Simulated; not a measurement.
# Si4C4O2, PBE: a self-consistent calculation at fixed positions

Program: an electronic-structure code (development build), plane waves with its own PAW datasets. The cell is a known structure type with other elements put in, then strained and with its atoms displaced. It was generated, and needn't be a real material.

## Input

Lengths are in Å, energies in eV and positions fractional. Keys for the starting density, mixing and convergence are left out.

```yaml
crystal:
  lattice:
    - [4.542157, 2.80123, -0.006752]
    - [4.51821, -2.762457, 0.050926]
    - [-0.024096, 0.050942, -5.042037]
  atoms:
    - { symbol: Si, position: [0.328833, 0.013842, 0.708639] }
    - { symbol: Si, position: [0.64118, 0.99152, 0.24416] }
    - { symbol: Si, position: [0.962588, 0.693722, 0.719911] }
    - { symbol: Si, position: [0.025026, 0.340985, 0.231999] }
    - { symbol: C, position: [0.312386, 0.097292, 0.389293] }
    - { symbol: C, position: [0.629148, 0.900895, 0.853842] }
    - { symbol: C, position: [0.923265, 0.680826, 0.360161] }
    - { symbol: C, position: [0.087302, 0.345996, 0.887782] }
    - { symbol: O, position: [0.1874, 0.790066, 0.74824] }
    - { symbol: O, position: [0.822549, 0.177687, 0.264342] }
kpoints:
  mp_grid: { grid: [4, 4, 4], shift: [0.0, 0.5, 0.5] }
magnetization:
  spin_polarized: false
scf:
  occupations: { method: fermi_dirac }
  lower_state_search: "off"
hamiltonian:
  pseudopotentials: { kind: paw }
  xc: pbe
total_charge: 2
basis:
  ecutwfc: 420
```

## Result

- Free energy: -4685.7515 eV per cell, -468.5752 eV per atom (its zero depends on the PAW datasets)
- Energy extrapolated to zero smearing: -4685.6850 eV per cell
- Valence electrons: 42
- k-points at the start of the run: 32
- Spin: not polarised

Electrons near each atom are the smooth valence density's integral over a sphere (radii in Å: Si 1.40, C 1.06, O 0.95). The spheres may overlap, only waves up to 11 Å⁻¹ are summed, and the values aren't ionic charges.

| Atom | Electrons |
|---|---|
| Si 1 | 5.76 |
| Si 2 | 5.09 |
| Si 3 | 5.97 |
| Si 4 | 5.60 |
| C 5 | 4.25 |
| C 6 | 4.05 |
| C 7 | 4.02 |
| C 8 | 3.86 |
| O 9 | 5.92 |
| O 10 | 5.78 |

Long-wave Fourier components of the smooth valence density, as its integral over the cell times exp(-iG·r), in electrons:

| h k l | d, Å | Re | Im |
|---|---|---|---|
| 0 0 1 | 5.041 | -1.43 | 0.05 |
| 1 0 0 | 4.759 | 8.45 | -1.09 |
| 0 1 0 | 4.722 | 8.25 | 0.86 |
| 1 1 0 | 4.530 | -5.90 | 0.22 |
| 0 1 -1 | 3.486 | 8.94 | -0.62 |
| 1 0 1 | 3.482 | 8.92 | -0.06 |
| 1 0 -1 | 3.439 | -9.38 | 2.48 |
| 0 1 1 | 3.408 | -11.4 | -1.46 |
| 1 1 -1 | 3.386 | -0.41 | -0.24 |
| 1 1 1 | 3.353 | -0.70 | -0.64 |
| 1 -1 0 | 2.781 | -6.79 | 0.60 |
| 2 1 0 | 2.664 | -1.27 | 1.16 |
| 1 2 0 | 2.644 | -3.67 | -0.46 |
| 0 0 2 | 2.521 | -9.96 | 7.43 |

This state isn't known to be the ground state.
